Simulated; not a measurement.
# KBrO3, a composed functional: a self-consistent calculation at fixed positions

Program: an electronic-structure code (development build), plane waves with its own PAW datasets. The cell is a known structure type with other elements put in, at an estimated volume, with no exact symmetry. It was generated, and needn't be a real material.

## Input

Lengths are in Å, energies in eV and positions fractional. Keys for the starting density, mixing and convergence are left out.

```yaml
crystal:
  lattice:
    - [4.44991921, 0.07005969, -0.0549241]
    - [0.38030155, 4.39299378, -0.1159718]
    - [0.26029618, 0.1791235, 4.36326179]
  atoms:
    - { symbol: K, position: [0.966139, 0.001042, 0.968202] }
    - { symbol: Br, position: [0.50721, 0.507728, 0.513831] }
    - { symbol: O, position: [0.575385, 0.589858, 0.134511] }
    - { symbol: O, position: [0.128442, 0.604516, 0.604175] }
    - { symbol: O, position: [0.564523, 0.138988, 0.578274] }
kpoints:
  mp_grid: { grid: [4, 4, 4], shift: [0.5, 0.0, 0.0] }
magnetization:
  spin_polarized: false
scf:
  occupations: { method: fermi_dirac }
  lower_state_search: "off"
hamiltonian:
  pseudopotentials: { kind: paw }
  xc: { exchange: b88, correlation: lda }
basis:
  ecutwfc: 420
```

## Result

- Free energy: -6121.6506 eV per cell, -1224.3301 eV per atom (its zero depends on the PAW datasets)
- Energy extrapolated to zero smearing: -6121.6506 eV per cell
- Valence electrons: 34
- k-points at the start of the run: 32
- Spin: not polarised

Electrons near each atom are the smooth valence density's integral over a sphere (radii in Å: K 1.40, Br 1.40, O 0.95). The spheres may overlap, only waves up to 11 Å⁻¹ are summed, and the values aren't ionic charges.

| Atom | Electrons |
|---|---|
| K 1 | 7.88 |
| Br 2 | 7.90 |
| O 3 | 5.70 |
| O 4 | 5.70 |
| O 5 | 5.78 |

Long-wave Fourier components of the smooth valence density, as the integral over the cell of the density times exp(-iG·r), in electrons:

| h k l | d, Å | Re | Im |
|---|---|---|---|
| 1 0 0 | 4.423 | -3.63 | 2.30 |
| 0 1 0 | 4.387 | -2.86 | 2.25 |
| 0 0 1 | 4.369 | -3.03 | 3.47 |
| 1 1 0 | 3.286 | 8.80 | 5.96 |
| 1 0 1 | 3.182 | 8.87 | 7.21 |
| 0 1 1 | 3.119 | 7.32 | 5.14 |
| 0 1 -1 | 3.073 | 3.54 | -0.54 |
| 1 0 -1 | 3.039 | 3.41 | -0.41 |
| 1 -1 0 | 2.968 | 3.32 | 0.15 |
| 1 1 1 | 2.685 | -1.91 | -9.20 |
| 1 1 -1 | 2.571 | 12.0 | -6.43 |
| 1 -1 1 | 2.479 | 11.5 | -3.63 |
| 1 -1 -1 | 2.432 | 10.2 | 7.93 |
| 2 0 0 | 2.211 | 8.51 | -7.52 |

This state isn't known to be the ground state.
